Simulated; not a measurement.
# B4Os6Lu2, a composed functional +U: a self-consistent calculation at fixed positions

Program: an electronic-structure code (development build), plane waves with its own PAW datasets. The cell is a slab in vacuum. It was generated, and needn't be a real material.

## Input

Lengths are in Å, energies in eV and positions fractional. Keys for the starting density, mixing and convergence are left out.

```yaml
crystal:
  lattice:
    - [2.97385, 0.0, 0.0]
    - [-0.05922, 5.344797, 0.0]
    - [0.0, 0.0, 16.765297]
  atoms:
    - { symbol: B, position: [0.9674, 0.411825, 0.044642] }
    - { symbol: B, position: [0.996043, 0.907746, 0.321373] }
    - { symbol: B, position: [0.991081, 0.909013, 0.130522] }
    - { symbol: B, position: [0.956245, 0.403103, 0.416643] }
    - { symbol: Os, position: [0.543451, 0.178494, 0.087014] }
    - { symbol: Os, position: [0.469592, 0.65733, 0.371235] }
    - { symbol: Os, position: [0.509646, 0.663049, 0.089698] }
    - { symbol: Os, position: [0.46715, 0.181811, 0.371907] }
    - { symbol: Os, position: [0.503162, 0.923246, 0.228228] }
    - { symbol: Os, position: [0.448235, 0.428937, 0.5064] }
    - { symbol: Lu, position: [0.006373, 0.406501, 0.224144] }
    - { symbol: Lu, position: [0.947174, 0.904273, 0.510413] }
kpoints:
  mp_grid: { grid: [6, 4, 1], shift: [0.5, 0.5, 0.0] }
magnetization:
  spin_polarized: false
scf:
  occupations: { method: methfessel_paxton, width: 0.1867 }
  lower_state_search: "off"
hamiltonian:
  pseudopotentials: { kind: paw }
  xc: { exchange: { b88: 0.53, pbe: 0.47 }, correlation: lyp }
  hubbard:
    projectors: all-electron-ortho-atomic
    sites: [{ species: Os, l: d, u_eff: 2.78 }]
basis:
  ecutwfc: 420
```

## Result

- Free energy: -98431.2253 eV per cell, -8202.6021 eV per atom (its zero depends on the PAW datasets)
- Energy extrapolated to zero smearing: -98431.2252 eV per cell
- Valence electrons: 158
- k-points at the start of the run: 12
- Spin: not polarised

Electrons near each atom are the smooth valence density's integral over a sphere (radii in Å: B 1.15, Os 1.40, Lu 1.40). The spheres may overlap, only waves up to 11 Å⁻¹ are summed, and the values aren't ionic charges.

| Atom | Electrons |
|---|---|
| B 1 | 3.31 |
| B 2 | 3.38 |
| B 3 | 3.49 |
| B 4 | 3.78 |
| Os 5 | 15.42 |
| Os 6 | 15.48 |
| Os 7 | 15.37 |
| Os 8 | 15.53 |
| Os 9 | 15.37 |
| Os 10 | 15.13 |
| Lu 11 | 23.06 |
| Lu 12 | 22.96 |

Eigenvalues of the Hubbard occupation matrices (for one spin):

- Os 5 5d: 0.56 0.68 0.70 0.76 0.78
- Os 6 5d: 0.60 0.66 0.69 0.76 0.79
- Os 7 5d: 0.56 0.68 0.69 0.77 0.79
- Os 8 5d: 0.59 0.67 0.69 0.76 0.80
- Os 9 5d: 0.56 0.66 0.70 0.76 0.84
- Os 10 5d: 0.59 0.69 0.72 0.76 0.83

Long-wave Fourier components of the smooth valence density, as its integral over the cell times exp(-iG·r), in electrons:

| h k l | d, Å | Re | Im |
|---|---|---|---|
| 0 0 1 | 16.765 | -28.1 | -83.8 |
| 0 0 2 | 8.383 | 15.2 | -12.3 |
| 0 0 3 | 5.588 | -30.9 | -12.1 |
| 0 1 0 | 5.345 | -3.39 | -1.00 |
| 0 1 1 | 5.092 | -12.6 | -0.02 |
| 0 1 -1 | 5.092 | -0.44 | -14.3 |
| 0 1 2 | 4.507 | 8.02 | 8.51 |
| 0 1 -2 | 4.507 | 7.67 | 8.89 |
| 0 0 4 | 4.191 | 16.9 | -11.1 |
| 0 1 3 | 3.863 | -2.96 | -3.79 |
| 0 1 -3 | 3.863 | -4.16 | -5.06 |
| 0 0 5 | 3.353 | -14.5 | -4.10 |
| 0 1 4 | 3.298 | 7.61 | -5.84 |
| 0 1 -4 | 3.298 | -3.82 | 8.57 |

This state isn't known to be the ground state.
